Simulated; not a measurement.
# Co2O4, r2SCAN: a self-consistent calculation at fixed positions

Program: an electronic-structure code (development build), plane waves with its own PAW datasets. The cell is a known structure type with other elements put in, at an estimated volume. It was generated, and needn't be a real material.

## Input

Lengths are in Å, energies in eV and positions fractional. Keys for the starting density, mixing and convergence are left out.

```yaml
crystal:
  lattice:
    - [4.4344256, 0.0, 0.0]
    - [0.0, 4.4344256, 0.0]
    - [0.0, 0.0, 2.9149771]
  atoms:
    - { symbol: Co, position: [0.0, 0.0, 0.0], spin: 5.0 }
    - { symbol: Co, position: [0.5, 0.5, 0.5], spin: 5.0 }
    - { symbol: O, position: [0.304, 0.304, 0.0] }
    - { symbol: O, position: [0.696, 0.696, 0.0] }
    - { symbol: O, position: [0.804, 0.196, 0.5] }
    - { symbol: O, position: [0.196, 0.804, 0.5] }
kpoints:
  mp_grid: { grid: [4, 4, 6], shift: [0.5, 0.5, 0.5] }
magnetization:
  spin_polarized: true
scf:
  occupations: { method: fermi_dirac }
hamiltonian:
  pseudopotentials: { kind: paw }
  xc: r2scan
basis:
  ecutwfc: 500
```

## Result

- Free energy: -12533.2419 eV per cell, -2088.8736 eV per atom (its zero depends on the PAW datasets)
- Energy extrapolated to zero smearing: -12533.2084 eV per cell
- Valence electrons: 58
- k-points at the start of the run: 9
- Spin: collinear
- Total spin moment of the cell: about 2.1 μB

Electrons near each atom are the smooth valence density's integral over a sphere (radii in Å: Co 1.39, O 0.95). The spheres may overlap, only waves up to 11 Å⁻¹ are summed, and the values aren't ionic charges. The spin moments are the program's own, from other spheres that don't overlap.

| Atom | Electrons | Spin moment, μB |
|---|---|---|
| Co 1 | 17.68 | 0.59 |
| Co 2 | 17.68 | 0.59 |
| O 3 | 5.62 | 0.21 |
| O 4 | 5.62 | 0.21 |
| O 5 | 5.62 | 0.21 |
| O 6 | 5.62 | 0.21 |

Long-wave Fourier components of the smooth valence density, as the integral over the cell of the density times exp(-iG·r), in electrons:

| h k l | d, Å | Re | Im |
|---|---|---|---|
| 1 1 0 | 3.136 | 27.1 | 0.00 |
| 1 -1 0 | 3.136 | 27.1 | 0.00 |
| 0 1 1 | 2.436 | 17.0 | 0.00 |
| 0 1 -1 | 2.436 | 17.0 | 0.00 |
| 1 0 1 | 2.436 | 17.0 | 0.00 |
| 1 0 -1 | 2.436 | 17.0 | 0.00 |
| 0 2 0 | 2.217 | 10.2 | 0.00 |
| 2 0 0 | 2.217 | 10.2 | 0.00 |
| 1 1 1 | 2.135 | -11.5 | 0.00 |
| 1 1 -1 | 2.135 | -11.5 | 0.00 |
| 1 -1 1 | 2.135 | 11.5 | 0.00 |
| 1 -1 -1 | 2.135 | 11.5 | 0.00 |
| 1 2 0 | 1.983 | 7.03 | 0.00 |
| 1 -2 0 | 1.983 | -7.03 | 0.00 |

This state isn't known to be the ground state.
